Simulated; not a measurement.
# Mn4Sn2, PBEsol: a self-consistent calculation at fixed positions

Program: an electronic-structure code (development build), plane waves with its own PAW datasets. The cell is strained, with displaced atoms. It was generated, and needn't be a real material.

## Input

Lengths are in Å, energies in eV and positions fractional. Keys for the starting density, mixing and convergence are left out.

```yaml
crystal:
  lattice:
    - [2.17439, 3.745396, 0.002786]
    - [-2.283721, 3.808518, -0.025394]
    - [0.035014, -0.016218, 5.459475]
  atoms:
    - { symbol: Mn, position: [0.366254, 0.296202, 0.770609] }
    - { symbol: Mn, position: [0.736834, 0.59453, 0.228152] }
    - { symbol: Mn, position: [0.878243, 0.081969, 0.998736] }
    - { symbol: Mn, position: [0.01716, 0.978489, 0.472065] }
    - { symbol: Sn, position: [0.313102, 0.320806, 0.271749] }
    - { symbol: Sn, position: [0.625056, 0.653861, 0.703322] }
kpoints:
  mp_grid: { grid: [5, 5, 4], shift: [0.0, 0.5, 0.0] }
magnetization:
  spin_polarized: false
scf:
  occupations: { method: gaussian, width: 0.1595 }
  lower_state_search: "off"
hamiltonian:
  pseudopotentials: { kind: paw }
  xc: pbesol
basis:
  ecutwfc: 420
```

## Result

- Free energy: -27370.1886 eV per cell, -4561.6981 eV per atom (its zero depends on the PAW datasets)
- Energy extrapolated to zero smearing: -27370.1005 eV per cell
- Valence electrons: 88
- k-points at the start of the run: 51
- Spin: not polarised

Electrons near each atom are the smooth valence density's integral over a sphere (radii in Å: Mn 1.40, Sn 1.40). The spheres may overlap, only waves up to 11 Å⁻¹ are summed, and the values aren't ionic charges.

| Atom | Electrons |
|---|---|
| Mn 1 | 14.79 |
| Mn 2 | 14.93 |
| Mn 3 | 14.62 |
| Mn 4 | 14.51 |
| Sn 5 | 12.75 |
| Sn 6 | 12.60 |

Long-wave Fourier components of the smooth valence density, as its integral over the cell times exp(-iG·r), in electrons:

| h k l | d, Å | Re | Im |
|---|---|---|---|
| 0 0 1 | 5.459 | -1.21 | -2.60 |
| 0 1 0 | 3.887 | -1.01 | -9.86 |
| 1 0 0 | 3.791 | 0.74 | 7.83 |
| 1 1 0 | 3.776 | 3.04 | 0.70 |
| 0 1 -1 | 3.187 | -3.01 | -11.4 |
| 0 1 1 | 3.146 | 1.26 | -5.18 |
| 1 0 1 | 3.125 | 3.11 | -2.30 |
| 1 1 -1 | 3.114 | 3.67 | 1.84 |
| 1 0 -1 | 3.102 | -6.43 | 18.9 |
| 1 1 1 | 3.097 | -4.51 | 5.81 |
| 0 0 2 | 2.729 | -13.5 | 1.25 |
| 0 1 -2 | 2.248 | 22.1 | -4.14 |
| 1 -1 0 | 2.228 | 34.8 | -2.75 |
| 1 0 2 | 2.223 | 33.2 | 8.09 |

This state isn't known to be the ground state.
